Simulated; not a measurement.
# Br2P6Rb2Sb2, r2SCAN: a self-consistent calculation at fixed positions

Program: an electronic-structure code (development build), plane waves with its own PAW datasets. The cell is a known structure type with other elements put in, at an estimated volume. It was generated, and needn't be a real material.

## Input

Lengths are in Å, energies in eV and positions fractional. Keys for the starting density, mixing and convergence are left out.

```yaml
crystal:
  lattice:
    - [8.140822, 0.0, 0.0]
    - [-1.109292, 4.557405, 0.0]
    - [-3.205913, -2.541761, 8.453485]
  atoms:
    - { symbol: Br, position: [0.7687, 0.4343, 0.0704] }
    - { symbol: Br, position: [0.2313, 0.5657, 0.9296] }
    - { symbol: P, position: [0.435, 0.403, 0.32] }
    - { symbol: P, position: [0.565, 0.597, 0.68] }
    - { symbol: Rb, position: [0.6864, 0.0097, 0.3447] }
    - { symbol: Rb, position: [0.3136, 0.9903, 0.6553] }
    - { symbol: Sb, position: [0.1626, 0.3091, 0.2099] }
    - { symbol: Sb, position: [0.8374, 0.6909, 0.7901] }
    - { symbol: P, position: [0.125, 0.306, 0.415] }
    - { symbol: P, position: [0.875, 0.694, 0.585] }
    - { symbol: P, position: [0.236, 0.764, 0.301] }
    - { symbol: P, position: [0.764, 0.236, 0.699] }
kpoints:
  mp_grid: { grid: [3, 4, 2], shift: [0.5, 0.5, 0.0] }
magnetization:
  spin_polarized: false
scf:
  occupations: { method: fermi_dirac, width: 0.0151 }
  lower_state_search: "off"
hamiltonian:
  pseudopotentials: { kind: paw }
  xc: r2scan
basis:
  ecutwfc: 500
```

## Result

- Free energy: -29678.0772 eV per cell, -2473.1731 eV per atom (its zero depends on the PAW datasets)
- Energy extrapolated to zero smearing: -29678.0743 eV per cell
- Valence electrons: 92
- k-points at the start of the run: 12
- Spin: not polarised

Electrons near each atom are the smooth valence density's integral over a sphere (radii in Å: Br 1.40, P 1.39, Rb 1.40, Sb 1.40). The spheres may overlap, only waves up to 11 Å⁻¹ are summed, and the values aren't ionic charges.

| Atom | Electrons |
|---|---|
| Br 1 | 6.04 |
| Br 2 | 6.04 |
| P 3 | 4.88 |
| P 4 | 4.88 |
| Rb 5 | 7.54 |
| Rb 6 | 7.54 |
| Sb 7 | 14.38 |
| Sb 8 | 14.38 |
| P 9 | 4.76 |
| P 10 | 4.76 |
| P 11 | 4.89 |
| P 12 | 4.89 |

Long-wave Fourier components of the smooth valence density, as its integral over the cell times exp(-iG·r), in electrons:

| h k l | d, Å | Re | Im |
|---|---|---|---|
| 0 0 1 | 8.454 | -4.55 | 0.00 |
| 1 0 0 | 7.241 | 8.41 | 0.00 |
| 1 0 -1 | 7.086 | 25.1 | 0.00 |
| 1 0 1 | 4.652 | -11.0 | 0.00 |
| 1 0 -2 | 4.529 | 0.02 | 0.00 |
| 0 1 -1 | 4.433 | 10.4 | 0.00 |
| 1 -1 0 | 4.423 | 6.22 | 0.00 |
| 0 1 0 | 4.364 | -11.6 | 0.00 |
| 0 0 2 | 4.227 | -23.4 | 0.00 |
| 1 -1 1 | 3.995 | 21.9 | 0.00 |
| 2 0 -1 | 3.953 | 18.8 | 0.00 |
| 1 -1 -1 | 3.847 | -22.2 | 0.00 |
| 2 0 0 | 3.621 | -25.6 | 0.00 |
| 0 1 -2 | 3.598 | 7.28 | 0.00 |

This state isn't known to be the ground state.
